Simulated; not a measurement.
# Si2GeLi2, a composed functional: a self-consistent calculation at fixed positions

Program: an electronic-structure code (development build), plane waves with its own PAW datasets. The cell is a crystal's, with a point defect. It was generated, and needn't be a real material.

## Input

Lengths are in Å, energies in eV and positions fractional. Keys for the starting density, mixing and convergence are left out.

```yaml
crystal:
  lattice:
    - [4.24777, -0.054335, 0.023155]
    - [-2.170941, 3.667054, 0.030676]
    - [0.03762, 0.079269, 6.893429]
  atoms:
    - { symbol: Si, position: [0.374612, 0.602346, 0.071945] }
    - { symbol: Si, position: [0.70334, 0.398324, 0.578144] }
    - { symbol: Ge, position: [0.37584, 0.697557, 0.459338] }
    - { symbol: Li, position: [0.943558, 0.991019, 0.231595] }
    - { symbol: Li, position: [0.04151, 0.077471, 0.747118] }
kpoints:
  mp_grid: { grid: [5, 5, 3], shift: [0.5, 0.0, 0.0] }
magnetization:
  spin_polarized: false
scf:
  occupations: { method: cold, width: 0.0517 }
  lower_state_search: "off"
hamiltonian:
  pseudopotentials: { kind: paw }
  xc: { exchange: r2scan, correlation: pbe }
basis:
  ecutwfc: 500
```

## Result

- Free energy: -5988.6401 eV per cell, -1197.7280 eV per atom (its zero depends on the PAW datasets)
- Energy extrapolated to zero smearing: -5988.6401 eV per cell
- Valence electrons: 28
- k-points at the start of the run: 38
- Spin: not polarised

Electrons near each atom are the smooth valence density's integral over a sphere (radii in Å: Si 1.40, Ge 1.40, Li 1.40). The spheres may overlap, only waves up to 11 Å⁻¹ are summed, and the values aren't ionic charges.

| Atom | Electrons |
|---|---|
| Si 1 | 2.86 |
| Si 2 | 3.16 |
| Ge 3 | 12.94 |
| Li 4 | 2.82 |
| Li 5 | 2.52 |

Long-wave Fourier components of the smooth valence density, as its integral over the cell times exp(-iG·r), in electrons:

| h k l | d, Å | Re | Im |
|---|---|---|---|
| 0 0 1 | 6.892 | -12.0 | -3.14 |
| 1 -1 0 | 3.710 | -1.14 | 10.8 |
| 0 1 0 | 3.638 | -2.25 | 9.16 |
| 1 0 0 | 3.627 | -5.41 | -6.75 |
| 0 0 2 | 3.446 | 6.85 | 2.19 |
| 1 -1 -1 | 3.269 | 1.33 | -7.35 |
| 1 -1 1 | 3.264 | 8.71 | -5.73 |
| 0 1 1 | 3.249 | 7.51 | -7.42 |
| 1 0 1 | 3.238 | 5.08 | 7.20 |
| 0 1 -1 | 3.187 | -0.70 | -8.39 |
| 1 0 -1 | 3.182 | 8.27 | 3.12 |
| 0 1 2 | 2.531 | -10.0 | 6.61 |
| 1 -1 -2 | 2.527 | -2.76 | 8.23 |
| 1 0 2 | 2.525 | -5.44 | -8.48 |

This state isn't known to be the ground state.
